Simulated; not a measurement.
# TeCd2Cl6, PBE: a self-consistent calculation at fixed positions

Program: an electronic-structure code (development build), plane waves with its own PAW datasets. The cell is a known structure type with other elements put in, at an estimated volume. It was generated, and needn't be a real material.

## Input

Lengths are in Å, energies in eV and positions fractional. Keys for the starting density, mixing and convergence are left out.

```yaml
crystal:
  lattice:
    - [0.0, 4.931025, 4.931025]
    - [4.931025, 0.0, 4.931025]
    - [4.931025, 4.931025, 0.0]
  atoms:
    - { symbol: Te, position: [0.0, 0.0, 0.0] }
    - { symbol: Cd, position: [0.25, 0.25, 0.25] }
    - { symbol: Cd, position: [0.75, 0.75, 0.75] }
    - { symbol: Cl, position: [0.76, 0.24, 0.24] }
    - { symbol: Cl, position: [0.24, 0.76, 0.24] }
    - { symbol: Cl, position: [0.24, 0.76, 0.76] }
    - { symbol: Cl, position: [0.76, 0.24, 0.76] }
    - { symbol: Cl, position: [0.24, 0.24, 0.76] }
    - { symbol: Cl, position: [0.76, 0.76, 0.24] }
kpoints:
  mp_grid: { grid: [3, 3, 3], shift: [0.0, 0.0, 0.0] }
magnetization:
  spin_polarized: false
scf:
  occupations: { method: fermi_dirac }
  lower_state_search: "off"
hamiltonian:
  pseudopotentials: { kind: paw }
  xc: pbe
basis:
  ecutwfc: 420
```

## Result

- Free energy: -29968.2542 eV per cell, -3329.8060 eV per atom (its zero depends on the PAW datasets)
- Energy extrapolated to zero smearing: -29968.1635 eV per cell
- Valence electrons: 98
- k-points at the start of the run: 4
- Spin: not polarised

Electrons near each atom are the smooth valence density's integral over a sphere (radii in Å: Te 1.40, Cd 1.40, Cl 1.28). The spheres may overlap, only waves up to 11 Å⁻¹ are summed, and the values aren't ionic charges.

| Atom | Electrons |
|---|---|
| Te 1 | 14.34 |
| Cd 2 | 18.42 |
| Cd 3 | 18.42 |
| Cl 4 | 6.24 |
| Cl 5 | 6.24 |
| Cl 6 | 6.24 |
| Cl 7 | 6.24 |
| Cl 8 | 6.24 |
| Cl 9 | 6.24 |

Long-wave Fourier components of the smooth valence density, as its integral over the cell times exp(-iG·r), in electrons:

| h k l | d, Å | Re | Im |
|---|---|---|---|
| 0 0 1 | 5.694 | 15.4 | 0.00 |
| 0 1 0 | 5.694 | 15.4 | 0.00 |
| 1 0 0 | 5.694 | 15.4 | 0.00 |
| 1 1 1 | 5.694 | 15.4 | 0.00 |
| 0 1 1 | 4.931 | -10.3 | 0.00 |
| 1 0 1 | 4.931 | -10.3 | 0.00 |
| 1 1 0 | 4.931 | -10.3 | 0.00 |
| 0 1 -1 | 3.487 | 31.3 | 0.00 |
| 1 0 -1 | 3.487 | 31.3 | 0.00 |
| 1 1 2 | 3.487 | 31.3 | 0.00 |
| 1 2 1 | 3.487 | 31.3 | 0.00 |
| 1 -1 0 | 3.487 | 31.3 | 0.00 |
| 2 1 1 | 3.487 | 31.3 | 0.00 |
| 0 1 2 | 2.974 | 8.71 | 0.00 |

This state isn't known to be the ground state.
